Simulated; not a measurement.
# Lu2Br2O2, r2SCAN with spin-orbit coupling: a self-consistent calculation at fixed positions

Program: an electronic-structure code (development build), plane waves with its own PAW datasets. The cell matches entry 2214421 of the Crystallography Open Database, at 1.014 times its volume per atom.

## Input

Lengths are in Å, energies in eV and positions fractional. Keys for the starting density, mixing and convergence are left out.

```yaml
crystal:
  lattice:
    - [3.782059, 0.0, 0.0]
    - [0.0, 3.782059, 0.0]
    - [0.0, 0.0, 8.392742]
  atoms:
    - { symbol: Lu, position: [0.75, 0.75, 0.36724] }
    - { symbol: Lu, position: [0.25, 0.25, 0.63276] }
    - { symbol: Br, position: [0.25, 0.25, 0.1718] }
    - { symbol: Br, position: [0.75, 0.75, 0.8282] }
    - { symbol: O, position: [0.75, 0.25, 0.5] }
    - { symbol: O, position: [0.25, 0.75, 0.5] }
kpoints:
  mp_grid: { grid: [5, 5, 2], shift: [0.0, 0.0, 0.5] }
magnetization:
  noncollinear: true
  spin_orbit: true
scf:
  occupations: { method: fermi_dirac }
hamiltonian:
  pseudopotentials: { kind: paw_fr }
  xc: r2scan
basis:
  ecutwfc: 500
```

## Result

- Free energy: -36167.3416 eV per cell, -6027.8903 eV per atom (its zero depends on the PAW datasets)
- Energy extrapolated to zero smearing: -36167.3416 eV per cell
- Valence electrons: 76
- k-points at the start of the run: 6
- Spin: spinor wavefunctions, with every site's spin moment under 0.01 μB

Electrons near each atom are the smooth valence density's integral over a sphere (radii in Å: Lu 1.40, Br 1.40, O 0.95). The spheres may overlap, only waves up to 11 Å⁻¹ are summed, and the values aren't ionic charges.

| Atom | Electrons |
|---|---|
| Lu 1 | 22.99 |
| Lu 2 | 22.99 |
| Br 3 | 6.14 |
| Br 4 | 6.14 |
| O 5 | 5.84 |
| O 6 | 5.84 |

Long-wave Fourier components of the smooth valence density, as its integral over the cell times exp(-iG·r), in electrons:

| h k l | d, Å | Re | Im |
|---|---|---|---|
| 0 0 1 | 8.393 | -37.2 | 0.00 |
| 0 0 2 | 4.196 | 1.90 | 0.00 |
| 0 1 1 | 3.448 | 20.9 | 0.00 |
| 0 1 -1 | 3.448 | -20.9 | 0.00 |
| 1 0 1 | 3.448 | 20.9 | 0.00 |
| 1 0 -1 | 3.448 | -20.9 | 0.00 |
| 0 1 2 | 2.809 | -37.2 | 0.00 |
| 0 1 -2 | 2.809 | 37.2 | 0.00 |
| 1 0 2 | 2.809 | -37.2 | 0.00 |
| 1 0 -2 | 2.809 | 37.2 | 0.00 |
| 0 0 3 | 2.798 | 12.9 | 0.00 |
| 1 1 0 | 2.674 | -28.0 | 0.00 |
| 1 -1 0 | 2.674 | 28.0 | 0.00 |
| 1 1 1 | 2.548 | 10.9 | 0.00 |

This state isn't known to be the ground state.
